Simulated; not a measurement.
# Na2Cl8Pt6, r2SCAN: a self-consistent calculation at fixed positions

Program: an electronic-structure code (development build), plane waves with its own PAW datasets. The cell is a known structure type with other elements put in, then strained and with its atoms displaced. It was generated, and needn't be a real material.

## Input

Lengths are in Å, energies in eV and positions fractional. Keys for the starting density, mixing and convergence are left out.

```yaml
crystal:
  lattice:
    - [6.853367, 0.02315, -0.024039]
    - [0.02315, 6.817062, 0.002771]
    - [-0.024039, 0.002771, 6.815476]
  atoms:
    - { symbol: Na, position: [0.019755, 0.018679, 0.956915] }
    - { symbol: Na, position: [0.497328, 0.517048, 0.522618] }
    - { symbol: Cl, position: [0.189236, 0.227533, 0.260127] }
    - { symbol: Cl, position: [0.26914, 0.768422, 0.737914] }
    - { symbol: Cl, position: [0.760312, 0.770564, 0.305765] }
    - { symbol: Cl, position: [0.742936, 0.232649, 0.747283] }
    - { symbol: Cl, position: [0.747398, 0.780579, 0.776011] }
    - { symbol: Cl, position: [0.774776, 0.243337, 0.256314] }
    - { symbol: Cl, position: [0.244759, 0.286198, 0.75649] }
    - { symbol: Cl, position: [0.277653, 0.761893, 0.260296] }
    - { symbol: Pt, position: [0.255692, 0.944817, 0.521226] }
    - { symbol: Pt, position: [0.491244, 0.754146, 0.980168] }
    - { symbol: Pt, position: [0.739574, 0.983384, 0.470744] }
    - { symbol: Pt, position: [0.489055, 0.233278, 0.978953] }
    - { symbol: Pt, position: [0.998754, 0.556267, 0.699031] }
    - { symbol: Pt, position: [0.988744, 0.49137, 0.243326] }
kpoints:
  mp_grid: { grid: [3, 3, 3], shift: [0.5, 0.0, 0.0] }
magnetization:
  spin_polarized: false
scf:
  occupations: { method: gaussian, width: 0.254 }
  lower_state_search: "off"
hamiltonian:
  pseudopotentials: { kind: paw }
  xc: r2scan
basis:
  ecutwfc: 500
```

## Result

- Free energy: -86864.7549 eV per cell, -5429.0472 eV per atom (its zero depends on the PAW datasets)
- Energy extrapolated to zero smearing: -86864.6510 eV per cell
- Valence electrons: 182
- k-points at the start of the run: 14
- Spin: not polarised

Electrons near each atom are the smooth valence density's integral over a sphere (radii in Å: Na 1.40, Cl 1.28, Pt 1.40). The spheres may overlap, only waves up to 11 Å⁻¹ are summed, and the values aren't ionic charges.

| Atom | Electrons |
|---|---|
| Na 1 | 8.25 |
| Na 2 | 8.20 |
| Cl 3 | 6.35 |
| Cl 4 | 7.20 |
| Cl 5 | 7.21 |
| Cl 6 | 6.31 |
| Cl 7 | 6.48 |
| Cl 8 | 6.44 |
| Cl 9 | 6.36 |
| Cl 10 | 6.47 |
| Pt 11 | 17.61 |
| Pt 12 | 17.08 |
| Pt 13 | 17.71 |
| Pt 14 | 16.88 |
| Pt 15 | 16.92 |
| Pt 16 | 17.03 |

Long-wave Fourier components of the smooth valence density, as its integral over the cell times exp(-iG·r), in electrons:

| h k l | d, Å | Re | Im |
|---|---|---|---|
| 1 0 0 | 6.853 | 0.00 | -1.44 |
| 0 1 0 | 6.817 | 5.50 | 11.9 |
| 0 0 1 | 6.815 | -6.83 | 6.23 |
| 1 0 -1 | 4.850 | -23.0 | 3.49 |
| 1 1 0 | 4.849 | -12.9 | -1.13 |
| 0 1 1 | 4.822 | -13.6 | -10.1 |
| 0 1 -1 | 4.818 | -1.72 | -11.9 |
| 1 -1 0 | 4.817 | -19.9 | 2.49 |
| 1 0 1 | 4.816 | -10.7 | -9.17 |
| 1 1 -1 | 3.959 | 5.19 | -7.05 |
| 1 -1 -1 | 3.944 | -2.59 | -3.81 |
| 1 1 1 | 3.943 | -6.54 | 1.26 |
| 1 -1 1 | 3.923 | 14.7 | 3.08 |
| 2 0 0 | 3.427 | 7.41 | 3.29 |

This state isn't known to be the ground state.
